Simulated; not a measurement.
# Au6Cd10, a composed functional: a self-consistent calculation at fixed positions

Program: an electronic-structure code (development build), plane waves with its own PAW datasets. The cell is a known structure type with other elements put in, at an estimated volume, with no exact symmetry. It was generated, and needn't be a real material.

## Input

Lengths are in Å, energies in eV and positions fractional. Keys for the starting density, mixing and convergence are left out.

```yaml
crystal:
  lattice:
    - [-0.09835049, -0.04297887, 5.32631917]
    - [5.31908372, -5.50071158, 2.60766372]
    - [5.39687413, 5.48015151, -2.80480658]
  atoms:
    - { symbol: Au, position: [0.632818, 0.523962, 0.807491] }
    - { symbol: Au, position: [0.171445, 0.144121, 0.521677] }
    - { symbol: Au, position: [0.321291, 0.489726, 0.170699] }
    - { symbol: Au, position: [0.863725, 0.835342, 0.500571] }
    - { symbol: Au, position: [0.252881, 0.017745, 0.975141] }
    - { symbol: Au, position: [0.748219, 0.966379, 0.002793] }
    - { symbol: Cd, position: [0.228086, 0.839113, 0.301678] }
    - { symbol: Cd, position: [0.057855, 0.676172, 0.84286] }
    - { symbol: Cd, position: [0.823898, 0.151274, 0.683342] }
    - { symbol: Cd, position: [0.887166, 0.299986, 0.146855] }
    - { symbol: Cd, position: [0.348834, 0.312594, 0.84346] }
    - { symbol: Cd, position: [0.391619, 0.865204, 0.689737] }
    - { symbol: Cd, position: [0.737789, 0.670437, 0.123968] }
    - { symbol: Cd, position: [0.54461, 0.148703, 0.319623] }
    - { symbol: Cd, position: [0.769571, 0.473229, 0.493251] }
    - { symbol: Cd, position: [0.25116, 0.497177, 0.514576] }
kpoints:
  mp_grid: { grid: [4, 3, 3], shift: [0.0, 0.5, 0.5] }
magnetization:
  spin_polarized: false
scf:
  occupations: { method: fermi_dirac }
  lower_state_search: "off"
hamiltonian:
  pseudopotentials: { kind: paw }
  xc: { exchange: { slater: 0.35, rpw86: 0.65 }, correlation: pbe }
basis:
  ecutwfc: 420
```

## Result

- Free energy: -160597.2019 eV per cell, -10037.3251 eV per atom (its zero depends on the PAW datasets)
- Energy extrapolated to zero smearing: -160597.1478 eV per cell
- Valence electrons: 314
- k-points at the start of the run: 19
- Spin: not polarised

Electrons near each atom are the smooth valence density's integral over a sphere (radii in Å: Au 1.40, Cd 1.40). The spheres may overlap, only waves up to 11 Å⁻¹ are summed, and the values aren't ionic charges.

| Atom | Electrons |
|---|---|
| Au 1 | 17.98 |
| Au 2 | 17.96 |
| Au 3 | 17.83 |
| Au 4 | 17.83 |
| Au 5 | 17.95 |
| Au 6 | 17.97 |
| Cd 7 | 18.73 |
| Cd 8 | 18.76 |
| Cd 9 | 18.87 |
| Cd 10 | 18.70 |
| Cd 11 | 18.81 |
| Cd 12 | 18.95 |
| Cd 13 | 18.80 |
| Cd 14 | 18.75 |
| Cd 15 | 18.88 |
| Cd 16 | 18.95 |

Long-wave Fourier components of the smooth valence density, as its integral over the cell times exp(-iG·r), in electrons:

| h k l | d, Å | Re | Im |
|---|---|---|---|
| 0 1 0 | 7.668 | -3.48 | -1.24 |
| 0 0 1 | 7.636 | -5.83 | 9.67 |
| 0 1 -1 | 5.468 | 3.00 | 4.71 |
| 0 1 1 | 5.355 | 0.55 | 8.46 |
| 1 0 -1 | 4.838 | -14.0 | 8.32 |
| 1 1 -1 | 4.817 | -13.4 | 0.55 |
| 1 0 0 | 4.756 | -0.09 | -4.06 |
| 1 1 0 | 4.698 | 5.56 | 2.73 |
| 0 2 0 | 3.834 | 14.5 | -0.84 |
| 0 0 2 | 3.818 | 7.43 | -6.81 |
| 1 1 -2 | 3.647 | 2.31 | 7.01 |
| 1 0 -2 | 3.639 | 2.22 | 24.6 |
| 1 -1 -1 | 3.619 | 9.01 | -11.1 |
| 1 -1 0 | 3.601 | 2.86 | -15.9 |

This state isn't known to be the ground state.
